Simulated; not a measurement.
# Mg2TlCl, r2SCAN: a self-consistent calculation at fixed positions

Program: an electronic-structure code (development build), plane waves with its own PAW datasets. The cell is a known structure type with other elements put in, at an estimated volume, with no exact symmetry. It was generated, and needn't be a real material.

## Input

Lengths are in Å, energies in eV and positions fractional. Keys for the starting density, mixing and convergence are left out.

```yaml
crystal:
  lattice:
    - [0.00957463, 3.61082564, 3.6154644]
    - [3.63061038, 0.00584428, 3.61919475]
    - [3.63433469, 3.6182813, 0.00211997]
  atoms:
    - { symbol: Mg, position: [0.234451, 0.228681, 0.259872] }
    - { symbol: Mg, position: [0.750138, 0.739944, 0.728805] }
    - { symbol: Tl, position: [0.007612, 0.973765, 0.006296] }
    - { symbol: Cl, position: [0.495078, 0.484369, 0.531094] }
kpoints:
  mp_grid: { grid: [4, 4, 4], shift: [0.5, 0.0, 0.0] }
magnetization:
  spin_polarized: false
scf:
  occupations: { method: fermi_dirac, width: 0.122 }
  lower_state_search: "off"
hamiltonian:
  pseudopotentials: { kind: paw }
  xc: r2scan
basis:
  ecutwfc: 500
```

## Result

- Free energy: -16395.6548 eV per cell, -4098.9137 eV per atom (its zero depends on the PAW datasets)
- Energy extrapolated to zero smearing: -16395.5747 eV per cell
- Valence electrons: 40
- k-points at the start of the run: 32
- Spin: not polarised

Electrons near each atom are the smooth valence density's integral over a sphere (radii in Å: Mg 1.40, Tl 1.40, Cl 1.28). The spheres may overlap, only waves up to 11 Å⁻¹ are summed, and the values aren't ionic charges.

| Atom | Electrons |
|---|---|
| Mg 1 | 8.69 |
| Mg 2 | 8.70 |
| Tl 3 | 11.38 |
| Cl 4 | 6.23 |

Long-wave Fourier components of the smooth valence density, as its integral over the cell times exp(-iG·r), in electrons:

| h k l | d, Å | Re | Im |
|---|---|---|---|
| 1 1 1 | 4.185 | 4.41 | 1.07 |
| 0 0 1 | 4.182 | 2.70 | 0.55 |
| 0 1 0 | 4.176 | 4.69 | 1.08 |
| 1 0 0 | 4.170 | 5.00 | -0.56 |
| 0 1 1 | 3.628 | -2.38 | -1.39 |
| 1 1 0 | 3.616 | -2.35 | -0.68 |
| 1 0 1 | 3.612 | -2.49 | -2.71 |
| 1 1 2 | 2.564 | 21.0 | 2.29 |
| 1 2 1 | 2.563 | 20.8 | 5.06 |
| 1 0 -1 | 2.559 | 21.2 | 0.75 |
| 0 1 -1 | 2.556 | 21.0 | 2.76 |
| 2 1 1 | 2.555 | 21.1 | 3.05 |
| 1 -1 0 | 2.555 | 21.3 | -2.02 |
| 1 2 2 | 2.189 | 1.64 | 0.92 |

This state isn't known to be the ground state.
